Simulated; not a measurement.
# TmSi2Pd2, a composed functional: a self-consistent calculation at fixed positions

Program: an electronic-structure code (development build), plane waves with its own PAW datasets. The cell is a crystal's, with a point defect. It was generated, and needn't be a real material.

## Input

Lengths are in Å, energies in eV and positions fractional. Keys for the starting density, mixing and convergence are left out.

```yaml
crystal:
  lattice:
    - [0.033356, 4.175135, 0.013998]
    - [4.123618, 0.033356, -0.082445]
    - [2.177891, 2.087368, -4.887728]
  atoms:
    - { symbol: Tm, position: [0.001478, 0.023869, 0.006354] }
    - { symbol: Si, position: [0.771601, 0.24729, 0.48257] }
    - { symbol: Pd, position: [0.246275, 0.730909, 0.487278] }
    - { symbol: Pd, position: [0.372295, 0.368222, 0.262652] }
    - { symbol: Si, position: [0.636021, 0.628486, 0.716284] }
kpoints:
  mp_grid: { grid: [5, 5, 4], shift: [0.5, 0.0, 0.0] }
magnetization:
  spin_polarized: false
scf:
  occupations: { method: fermi_dirac }
  lower_state_search: standard
hamiltonian:
  pseudopotentials: { kind: paw }
  xc: { exchange: r2scan, correlation: pbesol }
basis:
  ecutwfc: 500
```

## Result

- Free energy: -28205.5936 eV per cell, -5641.1187 eV per atom (its zero depends on the PAW datasets)
- Energy extrapolated to zero smearing: -28205.4336 eV per cell
- Valence electrons: 67
- k-points at the start of the run: 51
- Spin: not polarised

Electrons near each atom are the smooth valence density's integral over a sphere (radii in Å: Tm 1.40, Si 1.40, Pd 1.40). The spheres may overlap, only waves up to 11 Å⁻¹ are summed, and the values aren't ionic charges.

| Atom | Electrons |
|---|---|
| Tm 1 | 20.84 |
| Si 2 | 3.85 |
| Pd 3 | 17.92 |
| Pd 4 | 17.95 |
| Si 5 | 3.78 |

Long-wave Fourier components of the smooth valence density, as its integral over the cell times exp(-iG·r), in electrons:

| h k l | d, Å | Re | Im |
|---|---|---|---|
| 0 0 1 | 4.851 | 0.11 | -14.9 |
| 0 1 1 | 3.849 | 9.55 | -6.47 |
| 1 0 0 | 3.845 | 7.64 | -20.5 |
| 1 0 1 | 3.825 | 6.14 | 19.6 |
| 0 1 0 | 3.739 | 5.39 | 0.30 |
| 1 1 1 | 2.957 | 15.6 | -5.77 |
| 1 -1 0 | 2.909 | 15.3 | 3.11 |
| 0 1 2 | 2.595 | 20.1 | 12.1 |
| 1 0 -1 | 2.566 | 23.1 | 3.87 |
| 1 1 2 | 2.552 | 22.9 | -9.77 |
| 1 0 2 | 2.547 | 24.5 | -4.82 |
| 1 -1 -1 | 2.533 | 23.7 | 10.1 |
| 1 1 0 | 2.498 | 23.5 | 8.47 |
| 0 1 -1 | 2.495 | 22.6 | -16.7 |

This state isn't known to be the ground state.
